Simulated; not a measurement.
# C2CuRb, LDA: a self-consistent calculation at fixed positions

Program: an electronic-structure code (development build), plane waves with its own PAW datasets. The cell is strained, with displaced atoms. It was generated, and needn't be a real material.

## Input

Lengths are in Å, energies in eV and positions fractional. Keys for the starting density, mixing and convergence are left out.

```yaml
crystal:
  lattice:
    - [4.331755, 0.031446, -0.001986]
    - [0.031446, 4.250489, 0.001072]
    - [-0.00219, 0.001182, 4.742673]
  atoms:
    - { symbol: C, position: [0.99618, 0.99904, 0.373043] }
    - { symbol: C, position: [0.001015, 0.994794, 0.622371] }
    - { symbol: Cu, position: [0.998168, 0.993528, 0.001236] }
    - { symbol: Rb, position: [0.506158, 0.493467, 0.509685] }
kpoints:
  mp_grid: { grid: [4, 4, 4], shift: [0.0, 0.5, 0.0] }
magnetization:
  spin_polarized: false
scf:
  occupations: { method: gaussian, width: 0.0149 }
  lower_state_search: "off"
hamiltonian:
  pseudopotentials: { kind: paw }
  xc: lda
basis:
  ecutwfc: 420
```

## Result

- Free energy: -10210.5642 eV per cell, -2552.6410 eV per atom (its zero depends on the PAW datasets)
- Energy extrapolated to zero smearing: -10210.5642 eV per cell
- Valence electrons: 36
- k-points at the start of the run: 32
- Spin: not polarised

Electrons near each atom are the smooth valence density's integral over a sphere (radii in Å: C 1.06, Cu 1.40, Rb 1.40). The spheres may overlap, only waves up to 11 Å⁻¹ are summed, and the values aren't ionic charges.

| Atom | Electrons |
|---|---|
| C 1 | 4.60 |
| C 2 | 4.57 |
| Cu 3 | 19.22 |
| Rb 4 | 7.49 |

Long-wave Fourier components of the smooth valence density, as its integral over the cell times exp(-iG·r), in electrons:

| h k l | d, Å | Re | Im |
|---|---|---|---|
| 0 0 1 | 4.743 | 5.82 | 0.18 |
| 1 0 0 | 4.331 | 17.0 | 0.47 |
| 0 1 0 | 4.250 | 16.9 | 0.55 |
| 1 0 -1 | 3.200 | 15.8 | 0.41 |
| 1 0 1 | 3.197 | 15.9 | -0.48 |
| 0 1 1 | 3.166 | 15.8 | 0.27 |
| 0 1 -1 | 3.164 | 15.8 | 1.16 |
| 1 1 0 | 3.056 | 23.7 | 0.91 |
| 1 -1 0 | 3.012 | 23.5 | -0.80 |
| 1 1 -1 | 2.569 | 7.33 | 0.56 |
| 1 1 1 | 2.569 | 7.35 | 0.67 |
| 1 -1 -1 | 2.543 | 7.30 | -0.15 |
| 1 -1 1 | 2.541 | 7.48 | -0.05 |
| 0 0 2 | 2.371 | 15.7 | -0.55 |

This state isn't known to be the ground state.
